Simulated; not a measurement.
# Ba2Fe4S6, PBE: a self-consistent calculation at fixed positions

Program: an electronic-structure code (development build), plane waves with its own PAW datasets. The cell is strained, with displaced atoms. It was generated, and needn't be a real material.

## Input

Lengths are in Å, energies in eV and positions fractional. Keys for the starting density, mixing and convergence are left out.

```yaml
crystal:
  lattice:
    - [4.383155, 5.670911, 0.064398]
    - [4.418545, -5.698618, 0.007688]
    - [-0.043382, -0.02672, -5.302277]
  atoms:
    - { symbol: Ba, position: [0.688787, 0.311042, 0.767758] }
    - { symbol: Ba, position: [0.294142, 0.675957, 0.260888] }
    - { symbol: Fe, position: [0.850581, 0.854697, 0.98048] }
    - { symbol: Fe, position: [0.154657, 0.154213, 0.505687] }
    - { symbol: Fe, position: [0.159884, 0.143301, 0.997209] }
    - { symbol: Fe, position: [0.847525, 0.837668, 0.523427] }
    - { symbol: S, position: [0.580999, 0.846782, 0.743437] }
    - { symbol: S, position: [0.409449, 0.177217, 0.252862] }
    - { symbol: S, position: [0.837008, 0.560857, 0.273043] }
    - { symbol: S, position: [0.155861, 0.413838, 0.725249] }
    - { symbol: S, position: [0.112591, 0.886364, 0.736741] }
    - { symbol: S, position: [0.896665, 0.12019, 0.224913] }
kpoints:
  mp_grid: { grid: [3, 3, 4], shift: [0.0, 0.5, 0.0] }
magnetization:
  spin_polarized: false
scf:
  occupations: { method: fermi_dirac }
  lower_state_search: "off"
hamiltonian:
  pseudopotentials: { kind: paw }
  xc: pbe
basis:
  ecutwfc: 420
```

## Result

- Free energy: -35243.3017 eV per cell, -2936.9418 eV per atom (its zero depends on the PAW datasets)
- Energy extrapolated to zero smearing: -35243.0904 eV per cell
- Valence electrons: 120
- k-points at the start of the run: 19
- Spin: not polarised

Electrons near each atom are the smooth valence density's integral over a sphere (radii in Å: Ba 1.40, Fe 1.40, S 1.32). The spheres may overlap, only waves up to 11 Å⁻¹ are summed, and the values aren't ionic charges.

| Atom | Electrons |
|---|---|
| Ba 1 | 7.32 |
| Ba 2 | 7.31 |
| Fe 3 | 15.88 |
| Fe 4 | 16.07 |
| Fe 5 | 16.05 |
| Fe 6 | 15.92 |
| S 7 | 5.36 |
| S 8 | 5.40 |
| S 9 | 5.25 |
| S 10 | 5.36 |
| S 11 | 5.64 |
| S 12 | 5.46 |

Long-wave Fourier components of the smooth valence density, as its integral over the cell times exp(-iG·r), in electrons:

| h k l | d, Å | Re | Im |
|---|---|---|---|
| 0 1 0 | 6.981 | 31.7 | -1.03 |
| 1 0 0 | 6.938 | 33.4 | -1.27 |
| 1 -1 0 | 5.684 | 47.7 | -2.14 |
| 0 0 1 | 5.301 | -1.00 | 4.62 |
| 1 1 0 | 4.400 | -13.4 | 0.30 |
| 1 0 -1 | 4.252 | 4.69 | -0.66 |
| 0 1 -1 | 4.236 | 4.14 | -5.58 |
| 0 1 1 | 4.208 | 1.94 | 2.07 |
| 1 0 1 | 4.174 | -5.49 | 2.95 |
| 1 -1 -1 | 3.897 | 0.72 | -3.93 |
| 1 -1 1 | 3.858 | -0.66 | 3.80 |
| 0 2 0 | 3.490 | -20.1 | 0.00 |
| 1 -2 0 | 3.489 | 37.1 | -0.41 |
| 2 -1 0 | 3.473 | 33.3 | -1.55 |

This state isn't known to be the ground state.
